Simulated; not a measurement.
# Ga4Se2, r2SCANh: a self-consistent calculation at fixed positions

Program: an electronic-structure code (development build), plane waves with its own PAW datasets. The cell is a known structure type with other elements put in, then strained and with its atoms displaced. It was generated, and needn't be a real material.

## Input

Lengths are in Å, energies in eV and positions fractional. Keys for the starting density, mixing and convergence are left out.

```yaml
crystal:
  lattice:
    - [0.020892, 4.259595, 0.000691]
    - [6.915157, -2.09587, 0.004914]
    - [-0.003353, -0.000716, -4.435011]
  atoms:
    - { symbol: Ga, position: [0.197402, 0.395121, 0.497342] }
    - { symbol: Ga, position: [0.790651, 0.597581, 0.494856] }
    - { symbol: Se, position: [0.356455, 0.718809, 0.006183] }
    - { symbol: Se, position: [0.633528, 0.272779, 0.992385] }
    - { symbol: Ga, position: [0.503891, 0.008241, 0.498969] }
    - { symbol: Ga, position: [0.010876, 0.001645, 0.998847] }
kpoints:
  mp_grid: { grid: [3, 2, 3], shift: [0, 0, 0] }
magnetization:
  spin_polarized: false
scf:
  occupations: { method: fermi_dirac, width: 0.1025 }
hamiltonian:
  pseudopotentials: { kind: paw }
  xc: r2scanh
basis:
  ecutwfc: 500
```

## Result

The hybrid ran on the mesh above. Its free energy and density were then corrected to a 5×3×4 mesh, by adding the change that an r2SCAN run showed between the two meshes.

- Free energy: -26114.2150 eV per cell, -4352.3692 eV per atom (its zero depends on the PAW datasets)
- Valence electrons: 84
- k-points at the start of the run: 10
- Spin: not polarised

Electrons near each atom are the smooth valence density's integral over a sphere (radii in Å: Ga 1.40, Se 1.40). The spheres may overlap, only waves up to 11 Å⁻¹ are summed, and the values aren't ionic charges.

| Atom | Electrons |
|---|---|
| Ga 1 | 11.79 |
| Ga 2 | 11.77 |
| Se 3 | 14.92 |
| Se 4 | 14.95 |
| Ga 5 | 11.67 |
| Ga 6 | 11.70 |

Long-wave Fourier components of the smooth valence density, as its integral over the cell times exp(-iG·r), in electrons:

| h k l | d, Å | Re | Im |
|---|---|---|---|
| 0 1 0 | 6.925 | -0.33 | -1.30 |
| 0 0 1 | 4.435 | 5.09 | -0.40 |
| 1 0 0 | 4.082 | -10.5 | -0.76 |
| 1 -1 0 | 4.060 | -9.54 | -0.85 |
| 0 1 -1 | 3.737 | 10.8 | 0.28 |
| 0 1 1 | 3.732 | 13.1 | 1.10 |
| 0 2 0 | 3.463 | 2.83 | -2.12 |
| 1 1 0 | 3.146 | 4.56 | 0.20 |
| 1 -2 0 | 3.115 | 4.00 | -1.44 |
| 1 0 -1 | 3.005 | -0.61 | -1.38 |
| 1 0 1 | 3.003 | -1.78 | -1.54 |
| 1 -1 1 | 2.995 | -1.47 | -0.52 |
| 1 -1 -1 | 2.994 | -2.66 | -0.35 |
| 0 2 -1 | 2.731 | -23.8 | -0.32 |

This state isn't known to be the ground state.
